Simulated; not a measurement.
# Mo2O6Y2, PBEsol: a self-consistent calculation at fixed positions

Program: an electronic-structure code (development build), plane waves with its own PAW datasets. The cell is a known structure type with other elements put in, at an estimated volume. It was generated, and needn't be a real material.

## Input

Lengths are in Å, energies in eV and positions fractional. Keys for the starting density, mixing and convergence are left out.

```yaml
crystal:
  lattice:
    - [4.23913157, 0.0, 0.0]
    - [0.0, 4.23913157, 0.0]
    - [0.0, 0.0, 8.47826314]
  atoms:
    - { symbol: Mo, position: [0.0, 0.0, 0.0], spin: 4.71 }
    - { symbol: Mo, position: [0.0, 0.0, 0.5], spin: 4.0 }
    - { symbol: O, position: [0.5, 0.0, 0.0], spin: 0.6 }
    - { symbol: O, position: [0.5, 0.0, 0.5], spin: 0.6 }
    - { symbol: O, position: [0.0, 0.5, 0.0], spin: 0.6 }
    - { symbol: O, position: [0.0, 0.5, 0.5], spin: 0.6 }
    - { symbol: O, position: [0.0, 0.0, 0.25], spin: 0.6 }
    - { symbol: O, position: [0.0, 0.0, 0.75], spin: 0.6 }
    - { symbol: "Y", position: [0.5, 0.5, 0.25], spin: 0.6 }
    - { symbol: "Y", position: [0.5, 0.5, 0.75], spin: 0.6 }
kpoints:
  mp_grid: { grid: [4, 4, 2], shift: [0.0, 0.0, 0.0] }
magnetization:
  spin_polarized: true
scf:
  occupations: { method: fermi_dirac, width: 0.0415 }
hamiltonian:
  pseudopotentials: { kind: paw }
  xc: pbesol
basis:
  ecutwfc: 420
```

## Result

- Free energy: -20752.9808 eV per cell, -2075.2981 eV per atom (its zero depends on the PAW datasets)
- Energy extrapolated to zero smearing: -20752.9676 eV per cell
- Valence electrons: 86
- k-points at the start of the run: 12
- Spin: collinear
- Total spin moment of the cell: about 0.0 μB

Electrons near each atom are the smooth valence density's integral over a sphere (radii in Å: Mo 1.40, O 0.95, Y 1.40). The spheres may overlap, only waves up to 11 Å⁻¹ are summed, and the values aren't ionic charges. The spin moments are the program's own, from other spheres that don't overlap.

| Atom | Electrons | Spin moment, μB |
|---|---|---|
| Mo 1 | 12.71 | 0.32 |
| Mo 2 | 12.71 | -0.32 |
| O 3 | 5.57 | 0.01 |
| O 4 | 5.57 | -0.01 |
| O 5 | 5.57 | 0.01 |
| O 6 | 5.57 | -0.01 |
| O 7 | 5.58 | 0.00 |
| O 8 | 5.58 | 0.00 |
| Y 9 | 8.48 | 0.00 |
| Y 10 | 8.48 | 0.00 |

Long-wave Fourier components of the smooth valence density, as its integral over the cell times exp(-iG·r), in electrons:

| h k l | d, Å | Re | Im |
|---|---|---|---|
| 0 0 2 | 4.239 | 16.5 | 0.00 |
| 0 1 0 | 4.239 | 16.5 | 0.00 |
| 1 0 0 | 4.239 | 16.5 | 0.00 |
| 0 1 2 | 2.998 | 16.5 | 0.00 |
| 0 1 -2 | 2.998 | 16.5 | 0.00 |
| 1 0 2 | 2.998 | 16.5 | 0.00 |
| 1 0 -2 | 2.998 | 16.5 | 0.00 |
| 1 1 0 | 2.998 | 16.5 | 0.00 |
| 1 -1 0 | 2.998 | 16.5 | 0.00 |
| 1 1 2 | 2.447 | -18.7 | 0.00 |
| 1 1 -2 | 2.447 | -18.7 | 0.00 |
| 1 -1 2 | 2.447 | -18.7 | 0.00 |
| 1 -1 -2 | 2.447 | -18.7 | 0.00 |
| 0 0 4 | 2.120 | 35.1 | 0.00 |

This state isn't known to be the ground state.
